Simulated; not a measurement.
# Mg4Zn8, r2SCAN: a self-consistent calculation at fixed positions

Program: an electronic-structure code (development build), plane waves with its own PAW datasets. The cell matches entry 5910078 of the Crystallography Open Database, at 1.021 times its volume per atom.

## Input

Lengths are in Å, energies in eV and positions fractional. Keys for the starting density, mixing and convergence are left out.

```yaml
crystal:
  lattice:
    - [2.592537, 4.490404, 0.0]
    - [-2.592537, 4.490404, 0.0]
    - [0.0, 0.0, 8.537751]
  atoms:
    - { symbol: Mg, position: [0.33333, 0.33334, 0.06681] }
    - { symbol: Mg, position: [0.66667, 0.66666, 0.56681] }
    - { symbol: Mg, position: [0.33333, 0.33334, 0.43319] }
    - { symbol: Mg, position: [0.66667, 0.66666, 0.93319] }
    - { symbol: Zn, position: [0.0, 0.0, 0.0] }
    - { symbol: Zn, position: [0.0, 0.0, 0.5] }
    - { symbol: Zn, position: [0.33977, 0.83011, 0.25] }
    - { symbol: Zn, position: [0.16988, 0.16989, 0.75] }
    - { symbol: Zn, position: [0.83012, 0.33976, 0.25] }
    - { symbol: Zn, position: [0.66023, 0.16989, 0.75] }
    - { symbol: Zn, position: [0.83012, 0.83011, 0.25] }
    - { symbol: Zn, position: [0.16988, 0.66024, 0.75] }
kpoints:
  mp_grid: { grid: [4, 4, 2], shift: [0.0, 0.0, 0.0] }
magnetization:
  spin_polarized: false
scf:
  occupations: { method: fermi_dirac }
  lower_state_search: "off"
hamiltonian:
  pseudopotentials: { kind: paw }
  xc: r2scan
basis:
  ecutwfc: 500
```

## Result

- Free energy: -34312.7274 eV per cell, -2859.3939 eV per atom (its zero depends on the PAW datasets)
- Energy extrapolated to zero smearing: -34312.6680 eV per cell
- Valence electrons: 136
- k-points at the start of the run: 8
- Spin: not polarised

Electrons near each atom are the smooth valence density's integral over a sphere (radii in Å: Mg 1.40, Zn 1.40). The spheres may overlap, only waves up to 11 Å⁻¹ are summed, and the values aren't ionic charges.

| Atom | Electrons |
|---|---|
| Mg 1 | 8.90 |
| Mg 2 | 8.90 |
| Mg 3 | 8.90 |
| Mg 4 | 8.90 |
| Zn 5 | 11.40 |
| Zn 6 | 11.40 |
| Zn 7 | 11.41 |
| Zn 8 | 11.41 |
| Zn 9 | 11.41 |
| Zn 10 | 11.41 |
| Zn 11 | 11.41 |
| Zn 12 | 11.41 |

Long-wave Fourier components of the smooth valence density, as its integral over the cell times exp(-iG·r), in electrons:

| h k l | d, Å | Re | Im |
|---|---|---|---|
| 0 1 0 | 4.490 | 12.3 | 0.00 |
| 1 0 0 | 4.490 | 12.3 | 0.00 |
| 1 1 0 | 4.490 | 12.3 | 0.00 |
| 0 0 2 | 4.269 | -17.9 | 0.00 |
| 0 1 1 | 3.974 | 6.33 | 0.00 |
| 0 1 -1 | 3.974 | -6.33 | 0.00 |
| 1 0 1 | 3.974 | 6.33 | 0.00 |
| 1 0 -1 | 3.974 | -6.33 | 0.00 |
| 1 1 1 | 3.974 | -6.33 | 0.00 |
| 1 1 -1 | 3.974 | 6.33 | 0.00 |
| 0 1 2 | 3.094 | 0.31 | 0.00 |
| 0 1 -2 | 3.094 | 0.31 | 0.00 |
| 1 0 2 | 3.094 | 0.31 | 0.00 |
| 1 0 -2 | 3.094 | 0.31 | 0.00 |

This state isn't known to be the ground state.
